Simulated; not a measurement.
# Mg3Tm3Ga3, PBE: a self-consistent calculation at fixed positions

Program: an electronic-structure code (development build), plane waves with its own PAW datasets. The cell is strained, with displaced atoms. It was generated, and needn't be a real material.

## Input

Lengths are in Å, energies in eV and positions fractional. Keys for the starting density, mixing and convergence are left out.

```yaml
crystal:
  lattice:
    - [3.58434, 6.443451, 0.326333]
    - [-3.546457, 6.42158, 0.133311]
    - [0.11764, 0.161737, 4.58229]
  atoms:
    - { symbol: Mg, position: [0.264381, 0.761276, 0.48179] }
    - { symbol: Mg, position: [0.754991, 0.999357, 0.549067] }
    - { symbol: Mg, position: [0.989994, 0.25092, 0.516078] }
    - { symbol: Tm, position: [0.573132, 0.443457, 0.016572], spin: 2.0 }
    - { symbol: Tm, position: [0.469826, 0.970336, 0.035297], spin: 2.0 }
    - { symbol: Tm, position: [0.980881, 0.564387, 0.993138], spin: 2.0 }
    - { symbol: Ga, position: [0.650278, 0.647815, 0.575233] }
    - { symbol: Ga, position: [0.304212, 0.303476, 0.562372] }
    - { symbol: Ga, position: [0.999351, 0.983831, 0.010489] }
kpoints:
  mp_grid: { grid: [3, 3, 4], shift: [0.0, 0.5, 0.5] }
magnetization:
  spin_polarized: true
scf:
  occupations: { method: fermi_dirac, width: 0.0145 }
hamiltonian:
  pseudopotentials: { kind: paw }
  xc: pbe
basis:
  ecutwfc: 420
```

## Result

- Free energy: -55857.4467 eV per cell, -6206.3830 eV per atom (its zero depends on the PAW datasets)
- Energy extrapolated to zero smearing: -55857.4380 eV per cell
- Valence electrons: 138
- k-points at the start of the run: 18
- Spin: collinear
- Total spin moment of the cell: about 4.4 μB

Electrons near each atom are the smooth valence density's integral over a sphere (radii in Å: Mg 1.40, Tm 1.40, Ga 1.40). The spheres may overlap, only waves up to 11 Å⁻¹ are summed, and the values aren't ionic charges. The spin moments are the program's own, from other spheres that don't overlap.

| Atom | Electrons | Spin moment, μB |
|---|---|---|
| Mg 1 | 9.00 | 0.00 |
| Mg 2 | 8.93 | 0.01 |
| Mg 3 | 9.08 | 0.01 |
| Tm 4 | 20.82 | 1.37 |
| Tm 5 | 20.81 | 1.38 |
| Tm 6 | 20.80 | 1.39 |
| Ga 7 | 12.24 | 0.01 |
| Ga 8 | 12.02 | 0.02 |
| Ga 9 | 11.96 | 0.01 |

Long-wave Fourier components of the smooth valence density, as its integral over the cell times exp(-iG·r), in electrons:

| h k l | d, Å | Re | Im |
|---|---|---|---|
| 1 1 0 | 6.420 | -9.89 | -8.09 |
| 1 0 0 | 6.238 | -8.89 | 6.83 |
| 0 1 0 | 6.221 | -7.68 | 4.29 |
| 0 0 1 | 4.569 | 22.9 | 5.61 |
| 1 1 1 | 3.853 | -5.05 | -2.66 |
| 1 0 1 | 3.836 | -7.21 | 10.5 |
| 0 1 -1 | 3.703 | -6.41 | 11.8 |
| 2 1 0 | 3.674 | 2.37 | 16.5 |
| 1 2 0 | 3.664 | 4.10 | 1.03 |
| 0 1 1 | 3.662 | -3.48 | 1.41 |
| 1 1 -1 | 3.604 | -2.11 | 6.91 |
| 1 -1 0 | 3.562 | 1.75 | -6.89 |
| 1 0 -1 | 3.553 | -0.34 | 5.42 |
| 2 2 0 | 3.210 | 37.5 | -5.67 |

This state isn't known to be the ground state. An open f shell has many self-consistent states, and a run often ends in a higher one.
